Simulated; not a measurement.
# S8La4Cd2, a composed functional: a self-consistent calculation at fixed positions

Program: an electronic-structure code (development build), plane waves with its own PAW datasets. The cell is a known structure type with other elements put in, at an estimated volume, with no exact symmetry. It was generated, and needn't be a real material.

## Input

Lengths are in Å, energies in eV and positions fractional. Keys for the starting density, mixing and convergence are left out.

```yaml
crystal:
  lattice:
    - [0.19505487, 5.85195786, 6.02258287]
    - [6.33754515, 0.14571672, 6.07192203]
    - [6.17319876, 5.73694962, 0.31006311]
  atoms:
    - { symbol: S, position: [0.365281, 0.382111, 0.378716] }
    - { symbol: S, position: [0.369671, 0.884992, 0.876918] }
    - { symbol: S, position: [0.368494, 0.379636, 0.884098] }
    - { symbol: S, position: [0.857085, 0.388276, 0.869065] }
    - { symbol: S, position: [0.859937, 0.396326, 0.380757] }
    - { symbol: S, position: [0.860733, 0.880096, 0.866294] }
    - { symbol: S, position: [0.407529, 0.877126, 0.354207] }
    - { symbol: S, position: [0.86616, 0.867644, 0.392194] }
    - { symbol: La, position: [0.627927, 0.603397, 0.664221] }
    - { symbol: La, position: [0.1044, 0.626794, 0.625713] }
    - { symbol: La, position: [0.639967, 0.610298, 0.136571] }
    - { symbol: La, position: [0.609172, 0.138535, 0.620854] }
    - { symbol: Cd, position: [0.010689, 0.995388, 0.006952] }
    - { symbol: Cd, position: [0.246874, 0.248471, 0.261195] }
kpoints:
  mp_grid: { grid: [3, 3, 3], shift: [0.0, 0.0, 0.0] }
magnetization:
  spin_polarized: false
scf:
  occupations: { method: fermi_dirac, width: 0.0384 }
  lower_state_search: "off"
hamiltonian:
  pseudopotentials: { kind: paw }
  xc: { exchange: { rpw86: 0.55, rpbe: 0.45 }, correlation: pbe }
basis:
  ecutwfc: 420
```

## Result

- Free energy: -49025.0275 eV per cell, -3501.7877 eV per atom (its zero depends on the PAW datasets)
- Energy extrapolated to zero smearing: -49025.0275 eV per cell
- Valence electrons: 132
- k-points at the start of the run: 14
- Spin: not polarised

Electrons near each atom are the smooth valence density's integral over a sphere (radii in Å: S 1.32, La 1.40, Cd 1.40). The spheres may overlap, only waves up to 11 Å⁻¹ are summed, and the values aren't ionic charges.

| Atom | Electrons |
|---|---|
| S 1 | 5.36 |
| S 2 | 5.37 |
| S 3 | 5.37 |
| S 4 | 5.49 |
| S 5 | 5.39 |
| S 6 | 5.31 |
| S 7 | 5.28 |
| S 8 | 5.40 |
| La 9 | 8.24 |
| La 10 | 8.14 |
| La 11 | 8.18 |
| La 12 | 8.14 |
| Cd 13 | 18.61 |
| Cd 14 | 18.65 |

Long-wave Fourier components of the smooth valence density, as its integral over the cell times exp(-iG·r), in electrons:

| h k l | d, Å | Re | Im |
|---|---|---|---|
| 1 1 1 | 7.079 | 8.29 | 3.64 |
| 0 1 0 | 6.840 | 3.66 | -6.39 |
| 1 0 0 | 6.790 | 5.58 | -4.86 |
| 0 0 1 | 6.604 | 5.67 | -5.87 |
| 0 1 1 | 6.149 | 0.41 | 0.81 |
| 1 1 0 | 5.880 | -2.42 | -1.12 |
| 1 0 1 | 5.717 | -2.09 | -0.99 |
| 1 2 1 | 4.382 | 32.0 | -1.44 |
| 1 1 2 | 4.194 | 31.9 | 0.81 |
| 2 1 1 | 4.194 | 31.5 | -4.85 |
| 1 -1 0 | 4.181 | 31.9 | -5.64 |
| 1 0 -1 | 4.129 | 31.2 | -0.16 |
| 0 1 -1 | 4.011 | 30.9 | 3.57 |
| 1 2 2 | 3.750 | 20.1 | -26.2 |

This state isn't known to be the ground state.
